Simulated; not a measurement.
# Bi2Lu2Br2S4, a composed functional: a self-consistent calculation at fixed positions

Program: an electronic-structure code (development build), plane waves with its own PAW datasets. The cell is a known structure type with other elements put in, then strained and with its atoms displaced. It was generated, and needn't be a real material.

## Input

Lengths are in Å, energies in eV and positions fractional. Keys for the starting density, mixing and convergence are left out.

```yaml
crystal:
  lattice:
    - [0.000572, 4.103116, 0.010212]
    - [6.629736, -2.050633, 0.007361]
    - [0.164462, -0.024366, -9.802082]
  atoms:
    - { symbol: Bi, position: [0.270925, 0.563965, 0.299578] }
    - { symbol: Bi, position: [0.704747, 0.409802, 0.688644] }
    - { symbol: Lu, position: [0.982493, 0.006215, 0.498334] }
    - { symbol: Lu, position: [0.017729, 0.97329, 0.010232] }
    - { symbol: Br, position: [0.652999, 0.273306, 0.076902] }
    - { symbol: Br, position: [0.400654, 0.731297, 0.927406] }
    - { symbol: S, position: [0.909376, 0.846396, 0.241967] }
    - { symbol: S, position: [0.037136, 0.148123, 0.748451] }
    - { symbol: S, position: [0.32966, 0.699626, 0.550394] }
    - { symbol: S, position: [0.643714, 0.266764, 0.436051] }
kpoints:
  mp_grid: { grid: [5, 3, 2], shift: [0.0, 0.5, 0.0] }
magnetization:
  spin_polarized: false
scf:
  occupations: { method: fermi_dirac }
  lower_state_search: "off"
hamiltonian:
  pseudopotentials: { kind: paw }
  xc: { exchange: r2scan, correlation: pbe }
basis:
  ecutwfc: 500
```

## Result

- Free energy: -63521.8340 eV per cell, -6352.1834 eV per atom (its zero depends on the PAW datasets)
- Energy extrapolated to zero smearing: -63521.7266 eV per cell
- Valence electrons: 118
- k-points at the start of the run: 16
- Spin: not polarised

Electrons near each atom are the smooth valence density's integral over a sphere (radii in Å: Bi 1.40, Lu 1.40, Br 1.40, S 1.32). The spheres may overlap, only waves up to 11 Å⁻¹ are summed, and the values aren't ionic charges.

| Atom | Electrons |
|---|---|
| Bi 1 | 12.64 |
| Bi 2 | 12.65 |
| Lu 3 | 22.72 |
| Lu 4 | 22.84 |
| Br 5 | 6.13 |
| Br 6 | 6.19 |
| S 7 | 5.47 |
| S 8 | 5.41 |
| S 9 | 5.32 |
| S 10 | 5.37 |

Long-wave Fourier components of the smooth valence density, as its integral over the cell times exp(-iG·r), in electrons:

| h k l | d, Å | Re | Im |
|---|---|---|---|
| 0 0 1 | 9.802 | -8.24 | -2.76 |
| 0 1 0 | 6.629 | 24.7 | 0.90 |
| 0 1 1 | 5.530 | 17.8 | 5.27 |
| 0 1 -1 | 5.454 | -2.68 | 6.30 |
| 0 0 2 | 4.901 | 28.2 | -3.73 |
| 0 1 2 | 3.969 | 38.6 | 2.21 |
| 1 0 0 | 3.920 | 31.5 | 1.53 |
| 1 -1 0 | 3.919 | 28.5 | -0.58 |
| 0 1 -2 | 3.913 | 52.6 | 4.85 |
| 1 -1 -1 | 3.651 | -6.81 | -5.71 |
| 1 0 -1 | 3.640 | 10.3 | -1.15 |
| 1 0 1 | 3.639 | -9.84 | -5.69 |
| 1 -1 1 | 3.628 | 10.3 | -8.20 |
| 0 2 0 | 3.315 | 30.6 | 5.09 |

This state isn't known to be the ground state.
